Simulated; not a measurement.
# Cu2O4Cs2, r2SCAN: a self-consistent calculation at fixed positions

Program: an electronic-structure code (development build), plane waves with its own PAW datasets. The cell matches entry 1527507 of the Crystallography Open Database, at 1.043 times its volume per atom.

## Input

Lengths are in Å, energies in eV and positions fractional. Keys for the starting density, mixing and convergence are left out.

```yaml
crystal:
  lattice:
    - [2.64666227, 6.18061553, 0.0]
    - [2.64666227, -6.18061553, 0.0]
    - [0.0, 0.0, -5.50627438]
  atoms:
    - { symbol: Cu, position: [0.0, 0.0, 0.75] }
    - { symbol: Cu, position: [0.0, 0.0, 0.25] }
    - { symbol: O, position: [0.103, 0.897, 0.0] }
    - { symbol: O, position: [0.897, 0.103, 0.5] }
    - { symbol: O, position: [0.897, 0.103, 0.0] }
    - { symbol: O, position: [0.103, 0.897, 0.5] }
    - { symbol: Cs, position: [0.319, 0.681, 0.75] }
    - { symbol: Cs, position: [0.681, 0.319, 0.25] }
kpoints:
  mp_grid: { grid: [4, 4, 3], shift: [0.5, 0.5, 0.0] }
magnetization:
  spin_polarized: true
scf:
  occupations: { method: fermi_dirac }
hamiltonian:
  pseudopotentials: { kind: paw }
  xc: r2scan
basis:
  ecutwfc: 500
```

## Result

- Free energy: -26907.1610 eV per cell, -3363.3951 eV per atom (its zero depends on the PAW datasets)
- Energy extrapolated to zero smearing: -26907.1597 eV per cell
- Valence electrons: 80
- k-points at the start of the run: 12
- Spin: collinear, with every site's spin moment under 0.01 μB

Electrons near each atom are the smooth valence density's integral over a sphere (radii in Å: Cu 1.40, O 0.95, Cs 1.40). The spheres may overlap, only waves up to 11 Å⁻¹ are summed, and the values aren't ionic charges.

| Atom | Electrons |
|---|---|
| Cu 1 | 19.51 |
| Cu 2 | 19.51 |
| O 3 | 5.60 |
| O 4 | 5.60 |
| O 5 | 5.60 |
| O 6 | 5.60 |
| Cs 7 | 6.70 |
| Cs 8 | 6.70 |

Long-wave Fourier components of the smooth valence density, as its integral over the cell times exp(-iG·r), in electrons:

| h k l | d, Å | Re | Im |
|---|---|---|---|
| 1 -1 0 | 6.181 | 32.6 | 0.00 |
| 0 1 0 | 4.866 | 46.4 | 0.00 |
| 1 0 0 | 4.866 | 46.4 | 0.00 |
| 1 -1 1 | 4.111 | -7.44 | 0.00 |
| 1 -1 -1 | 4.111 | 7.44 | 0.00 |
| 0 1 1 | 3.646 | -7.61 | 0.00 |
| 0 1 -1 | 3.646 | 7.61 | 0.00 |
| 1 0 1 | 3.646 | 7.61 | 0.00 |
| 1 0 -1 | 3.646 | -7.61 | 0.00 |
| 1 -2 0 | 3.251 | 29.5 | 0.00 |
| 2 -1 0 | 3.251 | 29.5 | 0.00 |
| 2 -2 0 | 3.090 | 12.2 | 0.00 |
| 1 -2 1 | 2.800 | -1.36 | 0.00 |
| 1 -2 -1 | 2.800 | 1.36 | 0.00 |

This state isn't known to be the ground state.
